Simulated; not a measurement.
# As2CaZn2, BLYP: a self-consistent calculation at fixed positions

Program: an electronic-structure code (development build), plane waves with its own PAW datasets. The cell is strained, with displaced atoms. It was generated, and needn't be a real material.

## Input

Lengths are in Å, energies in eV and positions fractional. Keys for the starting density, mixing and convergence are left out.

```yaml
crystal:
  lattice:
    - [4.168867, -0.016506, 0.027767]
    - [-2.098728, 3.587113, -0.011122]
    - [0.046767, 0.00537, 6.998019]
  atoms:
    - { symbol: As, position: [0.307723, 0.659676, 0.246684] }
    - { symbol: As, position: [0.629932, 0.304477, 0.720593] }
    - { symbol: Ca, position: [0.013769, 0.972559, 0.995549] }
    - { symbol: Zn, position: [0.343754, 0.676491, 0.623714] }
    - { symbol: Zn, position: [0.612666, 0.283189, 0.343477] }
kpoints:
  mp_grid: { grid: [5, 5, 3], shift: [0.5, 0.5, 0.0] }
magnetization:
  spin_polarized: false
scf:
  occupations: { method: fermi_dirac }
  lower_state_search: "off"
hamiltonian:
  pseudopotentials: { kind: paw }
  xc: blyp
basis:
  ecutwfc: 420
```

## Result

- Free energy: -18216.1717 eV per cell, -3643.2343 eV per atom (its zero depends on the PAW datasets)
- Energy extrapolated to zero smearing: -18216.1713 eV per cell
- Valence electrons: 64
- k-points at the start of the run: 38
- Spin: not polarised

Electrons near each atom are the smooth valence density's integral over a sphere (radii in Å: As 1.40, Ca 1.40, Zn 1.40). The spheres may overlap, only waves up to 11 Å⁻¹ are summed, and the values aren't ionic charges.

| Atom | Electrons |
|---|---|
| As 1 | 14.37 |
| As 2 | 14.33 |
| Ca 3 | 8.48 |
| Zn 4 | 11.37 |
| Zn 5 | 11.38 |

Long-wave Fourier components of the smooth valence density, as its integral over the cell times exp(-iG·r), in electrons:

| h k l | d, Å | Re | Im |
|---|---|---|---|
| 0 0 1 | 6.997 | -7.61 | -1.42 |
| 1 -1 0 | 3.615 | -14.7 | -2.76 |
| 1 0 0 | 3.590 | -17.5 | -4.58 |
| 0 1 0 | 3.579 | -9.55 | -0.77 |
| 0 0 2 | 3.499 | -18.6 | -4.86 |
| 1 -1 1 | 3.226 | 18.0 | 1.41 |
| 1 0 1 | 3.210 | 6.61 | -1.22 |
| 1 -1 -1 | 3.197 | 5.75 | -2.95 |
| 0 1 1 | 3.188 | 16.2 | 3.32 |
| 0 1 -1 | 3.184 | 3.97 | 1.06 |
| 1 0 -1 | 3.178 | 21.7 | 0.96 |
| 1 -1 2 | 2.528 | 25.4 | 4.11 |
| 1 0 2 | 2.521 | 6.90 | 1.34 |
| 0 1 2 | 2.504 | 23.7 | 7.56 |

This state isn't known to be the ground state.
